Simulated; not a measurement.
# Rh2MnSn, PBE: a self-consistent calculation at fixed positions

Program: an electronic-structure code (development build), plane waves with its own PAW datasets. The cell is disordered. It was generated, and needn't be a real material.

## Input

Lengths are in Å, energies in eV and positions fractional. Keys for the starting density, mixing and convergence are left out.

```yaml
crystal:
  lattice:
    - [4.602994, -0.867686, 0.564253]
    - [-0.878102, 3.712889, 0.408842]
    - [-0.057621, 0.706557, 3.875646]
  atoms:
    - { symbol: Rh, position: [0.008491, 0.662562, 0.465783] }
    - { symbol: Rh, position: [0.336427, 0.469225, 0.082529] }
    - { symbol: Mn, position: [0.896749, 0.989076, 0.888806] }
    - { symbol: Sn, position: [0.590467, 0.037489, 0.402468] }
kpoints:
  mp_grid: { grid: [4, 5, 5], shift: [0.0, 0.5, 0.5] }
magnetization:
  spin_polarized: false
scf:
  occupations: { method: fermi_dirac }
  lower_state_search: "off"
hamiltonian:
  pseudopotentials: { kind: paw }
  xc: pbe
basis:
  ecutwfc: 420
```

## Result

- Free energy: -22727.2118 eV per cell, -5681.8030 eV per atom (its zero depends on the PAW datasets)
- Energy extrapolated to zero smearing: -22727.1190 eV per cell
- Valence electrons: 63
- k-points at the start of the run: 51
- Spin: not polarised

Electrons near each atom are the smooth valence density's integral over a sphere (radii in Å: Rh 1.40, Mn 1.40, Sn 1.40). The spheres may overlap, only waves up to 11 Å⁻¹ are summed, and the values aren't ionic charges.

| Atom | Electrons |
|---|---|
| Rh 1 | 16.61 |
| Rh 2 | 16.44 |
| Mn 3 | 14.96 |
| Sn 4 | 12.75 |

Long-wave Fourier components of the smooth valence density, as its integral over the cell times exp(-iG·r), in electrons:

| h k l | d, Å | Re | Im |
|---|---|---|---|
| 1 0 0 | 4.256 | 7.49 | 0.90 |
| 0 0 1 | 3.701 | -0.21 | -6.82 |
| 1 -1 0 | 3.426 | 2.06 | 8.15 |
| 0 1 0 | 3.330 | 2.20 | 6.34 |
| 1 0 1 | 3.126 | -9.86 | 3.62 |
| 0 1 1 | 3.034 | -2.85 | -0.10 |
| 1 -1 -1 | 2.780 | 23.8 | 9.30 |
| 1 0 -1 | 2.548 | 2.89 | -13.6 |
| 1 -1 1 | 2.313 | 19.3 | 20.0 |
| 2 -1 0 | 2.291 | 4.01 | -11.0 |
| 1 1 1 | 2.246 | 18.3 | 6.21 |
| 1 1 0 | 2.206 | 1.08 | 23.7 |
| 0 1 -1 | 2.143 | -0.46 | -12.2 |
| 2 0 0 | 2.128 | 8.31 | 8.27 |

This state isn't known to be the ground state.
